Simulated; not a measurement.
# HgAs2Sn6, a composed functional: a self-consistent calculation at fixed positions

Program: an electronic-structure code (development build), plane waves with its own PAW datasets. The cell is a known structure type with other elements put in, at an estimated volume. It was generated, and needn't be a real material.

## Input

Lengths are in Å, energies in eV and positions fractional. Keys for the starting density, mixing and convergence are left out.

```yaml
crystal:
  lattice:
    - [6.208226, 0.0, 0.0]
    - [-3.104113, 5.376486, 0.0]
    - [0.0, 0.0, 6.381153]
  atoms:
    - { symbol: Hg, position: [0.0, 0.0, 0.0] }
    - { symbol: As, position: [0.3333, 0.6667, 0.5] }
    - { symbol: As, position: [0.6667, 0.3333, 0.5] }
    - { symbol: Sn, position: [0.38, 0.0, 0.2955] }
    - { symbol: Sn, position: [0.0, 0.38, 0.2955] }
    - { symbol: Sn, position: [0.62, 0.62, 0.2955] }
    - { symbol: Sn, position: [0.0, 0.62, 0.7045] }
    - { symbol: Sn, position: [0.62, 0.0, 0.7045] }
    - { symbol: Sn, position: [0.38, 0.38, 0.7045] }
kpoints:
  mp_grid: { grid: [2, 2, 2], shift: [0, 0, 0] }
magnetization:
  spin_polarized: false
scf:
  occupations: { method: fermi_dirac }
hamiltonian:
  pseudopotentials: { kind: paw }
  xc:
    exchange: pbe
    correlation: pbe
    exx: { coeff: 0.319, omega: 0.143 }
basis:
  ecutwfc: 420
```

## Result

The hybrid ran on the mesh above. Its free energy and density were then corrected to a 4×4×3 mesh, by adding the change that a PBE run showed between the two meshes.

- Free energy: -59694.8229 eV per cell, -6632.7581 eV per atom (its zero depends on the PAW datasets)
- Valence electrons: 134
- k-points at the start of the run: 6
- Spin: not polarised

Electrons near each atom are the smooth valence density's integral over a sphere (radii in Å: Hg 1.40, As 1.40, Sn 1.40). The spheres may overlap, only waves up to 11 Å⁻¹ are summed, and the values aren't ionic charges.

| Atom | Electrons |
|---|---|
| Hg 1 | 18.63 |
| As 2 | 15.42 |
| As 3 | 15.42 |
| Sn 4 | 12.55 |
| Sn 5 | 12.55 |
| Sn 6 | 12.55 |
| Sn 7 | 12.55 |
| Sn 8 | 12.55 |
| Sn 9 | 12.55 |

Long-wave Fourier components of the smooth valence density, as its integral over the cell times exp(-iG·r), in electrons:

| h k l | d, Å | Re | Im |
|---|---|---|---|
| 0 0 1 | 6.381 | -29.6 | 0.00 |
| 1 0 0 | 5.377 | -6.35 | 0.00 |
| 0 1 0 | 5.377 | -6.35 | 0.00 |
| 1 -1 0 | 5.377 | -6.37 | 0.00 |
| 0 1 1 | 4.112 | 29.8 | 0.00 |
| 0 1 -1 | 4.112 | 29.8 | 0.00 |
| 1 0 1 | 4.112 | 29.8 | 0.00 |
| 1 0 -1 | 4.112 | 29.8 | 0.00 |
| 1 -1 1 | 4.112 | 29.8 | 0.00 |
| 1 -1 -1 | 4.112 | 29.8 | 0.00 |
| 0 0 2 | 3.191 | -8.84 | 0.00 |
| 1 1 0 | 3.104 | 10.2 | 0.00 |
| 2 -1 0 | 3.104 | 10.2 | 0.00 |
| 1 -2 0 | 3.104 | 10.2 | 0.00 |

This state isn't known to be the ground state.
